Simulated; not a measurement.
# CoO3La, PBE +U: a self-consistent calculation at fixed positions

Program: an electronic-structure code (development build), plane waves with its own PAW datasets. The cell is a known structure type with other elements put in, at an estimated volume. It was generated, and needn't be a real material.

## Input

Lengths are in Å, energies in eV and positions fractional. Keys for the starting density, mixing and convergence are left out.

```yaml
crystal:
  lattice:
    - [3.93743581, 0.0, 0.0]
    - [0.0, 3.93743581, 0.0]
    - [0.0, 0.0, 3.93743581]
  atoms:
    - { symbol: Co, position: [0.0, 0.0, 0.0], spin: 3.0 }
    - { symbol: O, position: [0.5, 0.0, 0.0] }
    - { symbol: O, position: [0.0, 0.5, 0.0] }
    - { symbol: O, position: [0.0, 0.0, 0.5] }
    - { symbol: La, position: [0.5, 0.5, 0.5] }
kpoints:
  mp_grid: { grid: [5, 5, 5], shift: [0.0, 0.0, 0.0] }
magnetization:
  spin_polarized: true
scf:
  occupations: { method: gaussian, width: 0.0526 }
hamiltonian:
  pseudopotentials: { kind: paw }
  xc: pbe
  hubbard:
    sites: [{ species: Co, l: d, u_eff: 3.56 }]
    projectors: all-electron-ortho-atomic
basis:
  ecutwfc: 420
```

## Result

- Free energy: -13080.1292 eV per cell, -2616.0258 eV per atom (its zero depends on the PAW datasets)
- Energy extrapolated to zero smearing: -13080.1276 eV per cell
- Valence electrons: 46
- k-points at the start of the run: 63 (the crystal's symmetry wasn't imposed)
- Spin: collinear
- Total spin moment of the cell: about 2.0 μB

Electrons near each atom are the smooth valence density's integral over a sphere (radii in Å: Co 1.39, O 0.95, La 1.40). The spheres may overlap, only waves up to 11 Å⁻¹ are summed, and the values aren't ionic charges. The spin moments are the program's own, from other spheres that don't overlap.

| Atom | Electrons | Spin moment, μB |
|---|---|---|
| Co 1 | 17.25 | 1.99 |
| O 2 | 5.65 | -0.05 |
| O 3 | 5.65 | -0.05 |
| O 4 | 5.65 | -0.05 |
| La 5 | 8.04 | 0.01 |

Eigenvalues of the Hubbard occupation matrices (spin up; spin down):

- Co 1 3d: 0.83 0.83 0.99 0.99 1.00; 0.10 0.22 0.22 0.99 0.99

Long-wave Fourier components of the smooth valence density, as its integral over the cell times exp(-iG·r), in electrons:

| h k l | d, Å | Re | Im |
|---|---|---|---|
| 0 0 1 | 3.937 | 13.2 | 0.00 |
| 0 1 0 | 3.937 | 13.2 | 0.00 |
| 1 0 0 | 3.937 | 13.2 | 0.00 |
| 0 1 1 | 2.784 | 11.2 | 0.00 |
| 0 1 -1 | 2.784 | 11.1 | 0.00 |
| 1 0 1 | 2.784 | 11.1 | 0.00 |
| 1 0 -1 | 2.784 | 11.2 | 0.00 |
| 1 1 0 | 2.784 | 11.1 | 0.00 |
| 1 -1 0 | 2.784 | 11.2 | 0.00 |
| 1 1 1 | 2.273 | -2.30 | 0.00 |
| 1 1 -1 | 2.273 | -2.30 | 0.00 |
| 1 -1 1 | 2.273 | -2.30 | 0.00 |
| 1 -1 -1 | 2.273 | -2.26 | 0.00 |
| 0 0 2 | 1.969 | 19.5 | 0.00 |

This state isn't known to be the ground state.
